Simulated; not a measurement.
# MnCo, LDA: a self-consistent calculation at fixed positions

Program: an electronic-structure code (development build), plane waves with its own PAW datasets. The cell is a known structure type with other elements put in, at an estimated volume, with no exact symmetry. It was generated, and needn't be a real material.

## Input

Lengths are in Å, energies in eV and positions fractional. Keys for the starting density, mixing and convergence are left out.

```yaml
crystal:
  lattice:
    - [2.81400104, 0.13779759, -0.02716628]
    - [-0.02531463, 2.81731293, -0.03998178]
    - [-0.01084606, -0.0810548, 2.77200778]
  atoms:
    - { symbol: Mn, position: [0.996048465, 0.002777417, 0.985817096], spin: 4.04, spin_axis: [0.74425, 0.50767, 0.43402] }
    - { symbol: Co, position: [0.515436747, 0.502826426, 0.525115115], spin: 2.69, spin_axis: [-0.07784, -0.9827, -0.16805] }
kpoints:
  mp_grid: { grid: [6, 6, 6], shift: [0.5, 0.0, 0.5] }
magnetization:
  noncollinear: true
  spin_orbit: false
scf:
  occupations: { method: fermi_dirac }
hamiltonian:
  pseudopotentials: { kind: paw }
  xc: lda
basis:
  ecutwfc: 420
```

## Result

The moments were held by a constraint that the input above leaves out: spin_locking {"lock_directions": true}.

- Free energy: -8903.4184 eV per cell, -4451.7092 eV per atom (its zero depends on the PAW datasets)
- Energy extrapolated to zero smearing: -8903.3434 eV per cell
- Valence electrons: 32
- k-points at the start of the run: 108
- Spin: spinor wavefunctions
- Total spin moment of the cell: about (1.9, 1.3, 1.1) μB

Electrons near each atom are the smooth valence density's integral over a sphere (radii in Å: Mn 1.40, Co 1.39). The spheres may overlap, only waves up to 11 Å⁻¹ are summed, and the values aren't ionic charges. The spin moments are the program's own, under a smooth weight round each atom that overlaps its neighbours', so an atom can show some of a neighbour's spin and they needn't add up to the total.

| Atom | Electrons | Spin moment (x, y, z), μB |
|---|---|---|
| Mn 1 | 14.96 | 1.80, 1.23, 1.05 |
| Co 2 | 17.15 | 0.09, 0.06, 0.05 |

Long-wave Fourier components of the smooth valence density, as its integral over the cell times exp(-iG·r), in electrons:

| h k l | d, Å | Re | Im |
|---|---|---|---|
| 1 0 0 | 2.815 | -2.16 | 1.44 |
| 0 1 0 | 2.813 | -2.21 | 0.04 |
| 0 0 1 | 2.770 | -2.10 | 2.80 |
| 1 1 0 | 2.030 | 17.1 | -1.05 |
| 0 1 -1 | 2.017 | 17.0 | 0.54 |
| 1 0 -1 | 1.988 | 16.8 | 0.10 |
| 1 0 1 | 1.962 | 16.3 | -1.53 |
| 1 -1 0 | 1.952 | 16.5 | -0.43 |
| 0 1 1 | 1.933 | 16.2 | -1.10 |
| 1 1 -1 | 1.670 | -1.95 | -0.84 |
| 1 -1 1 | 1.611 | -1.74 | 2.54 |
| 1 1 1 | 1.607 | -1.65 | 2.60 |
| 1 -1 -1 | 1.580 | -1.87 | -0.85 |
| 2 0 0 | 1.407 | 11.0 | -1.02 |
